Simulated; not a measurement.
# K12S16Sb4, a composed functional: a self-consistent calculation at fixed positions

Program: an electronic-structure code (development build), plane waves with its own PAW datasets. The cell is a slab in vacuum. It was generated, and needn't be a real material.

## Input

Lengths are in Å, energies in eV and positions fractional. Keys for the starting density, mixing and convergence are left out.

```yaml
crystal:
  lattice:
    - [7.636685, 0.0, 0.0]
    - [0.172874, -7.70811, 0.0]
    - [0.0, 0.0, 31.649298]
  atoms:
    - { symbol: K, position: [0.268043, 0.206751, 0.27780195] }
    - { symbol: K, position: [0.275638, 0.15288, 0.52428796] }
    - { symbol: K, position: [0.752274, 0.783874, 0.40875775] }
    - { symbol: K, position: [0.757668, 0.782969, 0.65495064] }
    - { symbol: K, position: [0.83574, 0.741643, 0.26856836] }
    - { symbol: K, position: [0.784507, 0.685765, 0.51845571] }
    - { symbol: K, position: [0.181417, 0.266737, 0.40364501] }
    - { symbol: K, position: [0.198365, 0.247739, 0.64365847] }
    - { symbol: S, position: [0.451596, 0.542045, 0.44141583] }
    - { symbol: S, position: [0.439233, 0.508248, 0.68540876] }
    - { symbol: S, position: [0.582166, 0.40804, 0.31806957] }
    - { symbol: S, position: [0.576214, 0.377595, 0.56618556] }
    - { symbol: S, position: [0.126003, 0.886507, 0.45152142] }
    - { symbol: S, position: [0.069619, 0.839488, 0.7009861] }
    - { symbol: S, position: [0.91854, 0.099926, 0.3266525] }
    - { symbol: S, position: [0.917008, 0.040318, 0.57457307] }
    - { symbol: K, position: [0.274895, 0.674502, 0.2826645] }
    - { symbol: K, position: [0.311665, 0.702322, 0.52718817] }
    - { symbol: K, position: [0.684173, 0.266691, 0.4045925] }
    - { symbol: K, position: [0.675575, 0.248043, 0.64346231] }
    - { symbol: S, position: [0.418881, 0.912773, 0.3666677] }
    - { symbol: S, position: [0.414236, 0.9037, 0.61560978] }
    - { symbol: S, position: [0.587819, 0.044799, 0.48029997] }
    - { symbol: S, position: [0.58592, 0.986439, 0.72495095] }
    - { symbol: S, position: [0.043849, 0.55345, 0.36274005] }
    - { symbol: S, position: [0.061696, 0.49803, 0.6087005] }
    - { symbol: S, position: [0.955548, 0.354487, 0.48443636] }
    - { symbol: S, position: [0.959063, 0.333464, 0.73143164] }
    - { symbol: Sb, position: [0.235654, 0.736208, 0.40739278] }
    - { symbol: Sb, position: [0.240226, 0.701881, 0.64007355] }
    - { symbol: Sb, position: [0.762728, 0.247619, 0.28568759] }
    - { symbol: Sb, position: [0.754471, 0.198172, 0.52774556] }
kpoints:
  mp_grid: { grid: [3, 3, 1], shift: [0.5, 0.0, 0.0] }
magnetization:
  spin_polarized: false
scf:
  occupations: { method: fermi_dirac }
  lower_state_search: "off"
hamiltonian:
  pseudopotentials: { kind: paw }
  xc: { exchange: r2scan, correlation: pbesol }
efield:
  axis: 3
  dipole_correction: true
basis:
  ecutwfc: 500
```

## Result

- Free energy: -59136.6530 eV per cell, -1848.0204 eV per atom (its zero depends on the PAW datasets)
- Energy extrapolated to zero smearing: -59136.3577 eV per cell
- Valence electrons: 264
- k-points at the start of the run: 5
- Spin: not polarised

Electrons near each atom are the smooth valence density's integral over a sphere (radii in Å: K 1.40, S 1.32, Sb 1.40). The spheres may overlap, only waves up to 11 Å⁻¹ are summed, and the values aren't ionic charges.

| Atom | Electrons |
|---|---|
| K 1 | 7.82 |
| K 2 | 7.87 |
| K 3 | 7.85 |
| K 4 | 7.88 |
| K 5 | 7.80 |
| K 6 | 7.83 |
| K 7 | 7.88 |
| K 8 | 7.98 |
| S 9 | 5.34 |
| S 10 | 5.17 |
| S 11 | 5.63 |
| S 12 | 5.45 |
| S 13 | 5.78 |
| S 14 | 5.08 |
| S 15 | 5.65 |
| S 16 | 5.41 |
| K 17 | 7.81 |
| K 18 | 7.83 |
| K 19 | 7.86 |
| K 20 | 7.89 |
| S 21 | 5.36 |
| S 22 | 5.46 |
| S 23 | 5.44 |
| S 24 | 4.84 |
| S 25 | 5.30 |
| S 26 | 5.42 |
| S 27 | 5.36 |
| S 28 | 4.79 |
| Sb 29 | 13.55 |
| Sb 30 | 13.21 |
| Sb 31 | 13.68 |
| Sb 32 | 13.37 |

Long-wave Fourier components of the smooth valence density, as its integral over the cell times exp(-iG·r), in electrons:

| h k l | d, Å | Re | Im |
|---|---|---|---|
| 0 0 1 | 31.649 | -171 | -13.7 |
| 0 0 2 | 15.825 | 7.51 | 0.14 |
| 0 0 3 | 10.550 | 50.6 | 15.4 |
| 0 0 4 | 7.912 | -4.50 | 0.86 |
| 0 1 0 | 7.708 | -1.15 | -4.78 |
| 1 0 0 | 7.635 | 2.73 | -0.15 |
| 0 1 1 | 7.489 | -8.58 | 4.19 |
| 0 1 -1 | 7.489 | 7.13 | -2.13 |
| 1 0 1 | 7.422 | 7.55 | 0.34 |
| 1 0 -1 | 7.422 | -5.25 | 5.90 |
| 0 1 2 | 6.930 | 6.11 | 0.42 |
| 0 1 -2 | 6.930 | 4.14 | 2.35 |
| 1 0 2 | 6.876 | -6.86 | 0.48 |
| 1 0 -2 | 6.876 | -4.15 | -4.33 |

This state isn't known to be the ground state.
